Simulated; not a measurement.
# ZnWO6Sr2, r2SCAN: a self-consistent calculation at fixed positions

Program: an electronic-structure code (development build), plane waves with its own PAW datasets. The cell is strained, with displaced atoms. It was generated, and needn't be a real material.

## Input

Lengths are in Å, energies in eV and positions fractional. Keys for the starting density, mixing and convergence are left out.

```yaml
crystal:
  lattice:
    - [-0.000667, 3.927233, 4.072332]
    - [4.043182, -0.003824, 4.075489]
    - [3.977686, 3.864892, 0.061673]
  atoms:
    - { symbol: Zn, position: [0.492772, 0.503874, 0.476786] }
    - { symbol: W, position: [0.021553, 0.993076, 0.01521] }
    - { symbol: O, position: [0.746226, 0.253644, 0.312824] }
    - { symbol: O, position: [0.254065, 0.733592, 0.272944] }
    - { symbol: O, position: [0.270031, 0.72802, 0.765346] }
    - { symbol: O, position: [0.71296, 0.247724, 0.746909] }
    - { symbol: O, position: [0.257545, 0.311043, 0.723943] }
    - { symbol: O, position: [0.729253, 0.724551, 0.280589] }
    - { symbol: Sr, position: [0.222388, 0.249274, 0.275276] }
    - { symbol: Sr, position: [0.753106, 0.732218, 0.760342] }
kpoints:
  mp_grid: { grid: [4, 4, 4], shift: [0.0, 0.0, 0.0] }
magnetization:
  spin_polarized: false
scf:
  occupations: { method: fermi_dirac, width: 0.01 }
  lower_state_search: "off"
hamiltonian:
  pseudopotentials: { kind: paw }
  xc: r2scan
basis:
  ecutwfc: 500
```

## Result

- Free energy: -24248.3020 eV per cell, -2424.8302 eV per atom (its zero depends on the PAW datasets)
- Energy extrapolated to zero smearing: -24248.3020 eV per cell
- Valence electrons: 82
- k-points at the start of the run: 36
- Spin: not polarised

Electrons near each atom are the smooth valence density's integral over a sphere (radii in Å: Zn 1.40, W 1.40, O 0.95, Sr 1.40). The spheres may overlap, only waves up to 11 Å⁻¹ are summed, and the values aren't ionic charges.

| Atom | Electrons |
|---|---|
| Zn 1 | 14.08 |
| W 2 | 12.23 |
| O 3 | 5.77 |
| O 4 | 5.84 |
| O 5 | 5.66 |
| O 6 | 5.64 |
| O 7 | 5.72 |
| O 8 | 5.67 |
| Sr 9 | 8.01 |
| Sr 10 | 8.02 |

Long-wave Fourier components of the smooth valence density, as its integral over the cell times exp(-iG·r), in electrons:

| h k l | d, Å | Re | Im |
|---|---|---|---|
| 0 1 0 | 4.626 | -4.88 | 0.79 |
| 1 0 0 | 4.623 | -1.83 | -1.68 |
| 1 1 1 | 4.619 | -5.27 | -3.03 |
| 0 0 1 | 4.526 | -4.87 | -1.81 |
| 1 1 0 | 4.042 | 17.4 | 0.11 |
| 0 1 1 | 4.010 | 17.1 | 1.88 |
| 1 0 1 | 3.897 | 16.0 | -2.99 |
| 1 2 1 | 2.870 | 15.9 | 5.40 |
| 2 1 1 | 2.827 | 14.5 | -3.36 |
| 1 0 -1 | 2.824 | 14.9 | -0.18 |
| 1 -1 0 | 2.819 | 14.4 | 1.40 |
| 0 1 -1 | 2.785 | 14.7 | 3.24 |
| 1 1 2 | 2.771 | 15.2 | 2.62 |
| 2 2 1 | 2.445 | -0.86 | -3.76 |

This state isn't known to be the ground state.
